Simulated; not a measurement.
# ScInAg2, PBE: a self-consistent calculation at fixed positions

Program: an electronic-structure code (development build), plane waves with its own PAW datasets. The cell matches entry 1509650 of the Crystallography Open Database, at 0.976 times its volume per atom.

## Input

Lengths are in Å, energies in eV and positions fractional. Keys for the starting density, mixing and convergence are left out.

```yaml
crystal:
  lattice:
    - [0.0, 3.332752, 3.332752]
    - [3.332752, 0.0, 3.332752]
    - [3.332752, 3.332752, 0.0]
  atoms:
    - { symbol: Sc, position: [0.5, 0.5, 0.5] }
    - { symbol: In, position: [0.0, 0.0, 0.0] }
    - { symbol: Ag, position: [0.25, 0.25, 0.25] }
    - { symbol: Ag, position: [0.75, 0.75, 0.75] }
kpoints:
  mp_grid: { grid: [5, 5, 5], shift: [0.0, 0.0, 0.0] }
magnetization:
  spin_polarized: false
scf:
  occupations: { method: fermi_dirac }
  lower_state_search: "off"
hamiltonian:
  pseudopotentials: { kind: paw }
  xc: pbe
basis:
  ecutwfc: 420
```

## Result

- Free energy: -22915.9772 eV per cell, -5728.9943 eV per atom (its zero depends on the PAW datasets)
- Energy extrapolated to zero smearing: -22915.9524 eV per cell
- Valence electrons: 62
- k-points at the start of the run: 10
- Spin: not polarised

Electrons near each atom are the smooth valence density's integral over a sphere (radii in Å: Sc 1.40, In 1.40, Ag 1.40). The spheres may overlap, only waves up to 11 Å⁻¹ are summed, and the values aren't ionic charges.

| Atom | Electrons |
|---|---|
| Sc 1 | 9.55 |
| In 2 | 11.58 |
| Ag 3 | 18.20 |
| Ag 4 | 18.20 |

Long-wave Fourier components of the smooth valence density, as its integral over the cell times exp(-iG·r), in electrons:

| h k l | d, Å | Re | Im |
|---|---|---|---|
| 1 1 1 | 3.848 | 1.56 | 0.00 |
| 0 0 1 | 3.848 | 1.56 | 0.00 |
| 0 1 0 | 3.848 | 1.56 | 0.00 |
| 1 0 0 | 3.848 | 1.56 | 0.00 |
| 0 1 1 | 3.333 | -12.0 | 0.00 |
| 1 0 1 | 3.333 | -12.0 | 0.00 |
| 1 1 0 | 3.333 | -12.0 | 0.00 |
| 1 1 2 | 2.357 | 31.1 | 0.00 |
| 1 2 1 | 2.357 | 31.1 | 0.00 |
| 1 -1 0 | 2.357 | 31.1 | 0.00 |
| 2 1 1 | 2.357 | 31.1 | 0.00 |
| 0 1 -1 | 2.357 | 31.1 | 0.00 |
| 1 0 -1 | 2.357 | 31.1 | 0.00 |
| 0 2 1 | 2.010 | 0.63 | 0.00 |

This state isn't known to be the ground state.
